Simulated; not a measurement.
# Tl2Pd6, PBE: a self-consistent calculation at fixed positions

Program: an electronic-structure code (development build), plane waves with its own PAW datasets. The cell is strained, with displaced atoms. It was generated, and needn't be a real material.

## Input

Lengths are in Å, energies in eV and positions fractional. Keys for the starting density, mixing and convergence are left out.

```yaml
crystal:
  lattice:
    - [-2.179723, 6.552335, 3.858578]
    - [4.150086, -0.06078, -0.014942]
    - [2.058162, 2.10826, -3.79996]
  atoms:
    - { symbol: Tl, position: [0.002346, 0.019357, 0.967739] }
    - { symbol: Tl, position: [0.510786, 0.975244, 0.474764] }
    - { symbol: Pd, position: [0.423531, 0.297187, 0.904946], spin: 1, spin_axis: [0.15694, -0.68341, -0.71297] }
    - { symbol: Pd, position: [0.869104, 0.262653, 0.331793], spin: 1, spin_axis: [0.35226, -0.30452, 0.88497] }
    - { symbol: Pd, position: [0.119906, 0.677609, 0.625171], spin: 1, spin_axis: [0.35735, 0.4437, -0.82185] }
    - { symbol: Pd, position: [0.60243, 0.718825, 0.149023], spin: 1, spin_axis: [-0.96867, 0.13211, -0.21031] }
    - { symbol: Pd, position: [0.230555, 0.481583, 0.205141], spin: 1, spin_axis: [0.35784, -0.36772, 0.85833] }
    - { symbol: Pd, position: [0.702353, 0.419041, 0.799205], spin: 1, spin_axis: [0.25271, 0.96117, 0.11085] }
kpoints:
  mp_grid: { grid: [3, 5, 4], shift: [0.5, 0.0, 0.5] }
magnetization:
  noncollinear: true
  spin_orbit: false
scf:
  occupations: { method: fermi_dirac }
hamiltonian:
  pseudopotentials: { kind: paw }
  xc: pbe
basis:
  ecutwfc: 420
```

## Result

- Free energy: -64723.7936 eV per cell, -8090.4742 eV per atom (its zero depends on the PAW datasets)
- Energy extrapolated to zero smearing: -64723.7200 eV per cell
- Valence electrons: 134
- k-points at the start of the run: 60
- Spin: spinor wavefunctions, with every site's spin moment under 0.01 μB

Electrons near each atom are the smooth valence density's integral over a sphere (radii in Å: Tl 1.40, Pd 1.40). The spheres may overlap, only waves up to 11 Å⁻¹ are summed, and the values aren't ionic charges.

| Atom | Electrons |
|---|---|
| Tl 1 | 11.43 |
| Tl 2 | 11.56 |
| Pd 3 | 17.70 |
| Pd 4 | 17.27 |
| Pd 5 | 17.29 |
| Pd 6 | 17.51 |
| Pd 7 | 17.27 |
| Pd 8 | 17.59 |

Long-wave Fourier components of the smooth valence density, as its integral over the cell times exp(-iG·r), in electrons:

| h k l | d, Å | Re | Im |
|---|---|---|---|
| 1 0 0 | 7.570 | -7.47 | 3.10 |
| 0 0 1 | 4.353 | 11.6 | -5.62 |
| 1 0 -1 | 3.807 | -12.2 | 2.20 |
| 2 0 0 | 3.785 | 4.00 | -14.3 |
| 1 0 1 | 3.741 | -11.8 | -0.60 |
| 1 -1 0 | 3.662 | -6.38 | 6.00 |
| 1 -1 -1 | 3.654 | -5.66 | -2.40 |
| 0 1 0 | 3.632 | -21.8 | -8.68 |
| 0 1 1 | 3.596 | -4.55 | -10.6 |
| 2 -1 -1 | 3.051 | 11.9 | -2.43 |
| 2 -1 0 | 3.039 | -8.37 | 6.51 |
| 1 1 0 | 2.990 | 9.73 | 5.24 |
| 1 1 1 | 2.953 | -7.35 | 11.4 |
| 2 0 -1 | 2.885 | -5.97 | -2.63 |

This state isn't known to be the ground state.
